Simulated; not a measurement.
# BCu2C2, PBEsol: a self-consistent calculation at fixed positions

Program: an electronic-structure code (development build), plane waves with its own PAW datasets. The cell is a known structure type with other elements put in, at an estimated volume. It was generated, and needn't be a real material.

## Input

Lengths are in Å, energies in eV and positions fractional. Keys for the starting density, mixing and convergence are left out.

```yaml
crystal:
  lattice:
    - [0.0, 3.017575, 0.0]
    - [3.017575, 0.0, 0.0]
    - [1.508787, 1.508787, -4.842283]
  atoms:
    - { symbol: B, position: [0.0, 0.0, 0.0] }
    - { symbol: Cu, position: [0.34759, 0.34759, 0.30482] }
    - { symbol: Cu, position: [0.65241, 0.65241, 0.69518] }
    - { symbol: C, position: [0.13816, 0.13816, 0.72368] }
    - { symbol: C, position: [0.86184, 0.86184, 0.27632] }
kpoints:
  mp_grid: { grid: [6, 6, 4], shift: [0.0, 0.0, 0.5] }
magnetization:
  spin_polarized: false
scf:
  occupations: { method: methfessel_paxton, width: 0.1154 }
  lower_state_search: "off"
hamiltonian:
  pseudopotentials: { kind: paw }
  xc: pbesol
basis:
  ecutwfc: 420
```

## Result

- Free energy: -13817.7805 eV per cell, -2763.5561 eV per atom (its zero depends on the PAW datasets)
- Energy extrapolated to zero smearing: -13817.7799 eV per cell
- Valence electrons: 49
- k-points at the start of the run: 42
- Spin: not polarised

Electrons near each atom are the smooth valence density's integral over a sphere (radii in Å: B 1.15, Cu 1.40, C 1.06). The spheres may overlap, only waves up to 11 Å⁻¹ are summed, and the values aren't ionic charges.

| Atom | Electrons |
|---|---|
| B 1 | 4.21 |
| Cu 2 | 18.99 |
| Cu 3 | 18.99 |
| C 4 | 4.13 |
| C 5 | 4.13 |

Long-wave Fourier components of the smooth valence density, as its integral over the cell times exp(-iG·r), in electrons:

| h k l | d, Å | Re | Im |
|---|---|---|---|
| 0 0 1 | 4.842 | -10.3 | 0.00 |
| 0 1 0 | 2.881 | -12.1 | 0.00 |
| 0 1 1 | 2.881 | -12.1 | 0.00 |
| 1 0 0 | 2.881 | -12.1 | 0.00 |
| 1 0 1 | 2.881 | -12.1 | 0.00 |
| 0 0 2 | 2.421 | -22.4 | 0.00 |
| 0 1 2 | 2.204 | 21.7 | 0.00 |
| 0 1 -1 | 2.204 | 21.7 | 0.00 |
| 1 0 2 | 2.204 | 21.7 | 0.00 |
| 1 0 -1 | 2.204 | 21.7 | 0.00 |
| 1 -1 0 | 2.134 | 27.4 | 0.00 |
| 1 1 1 | 2.134 | 27.4 | 0.00 |
| 1 1 0 | 1.953 | -7.32 | 0.00 |
| 1 -1 1 | 1.953 | -7.32 | 0.00 |

This state isn't known to be the ground state.
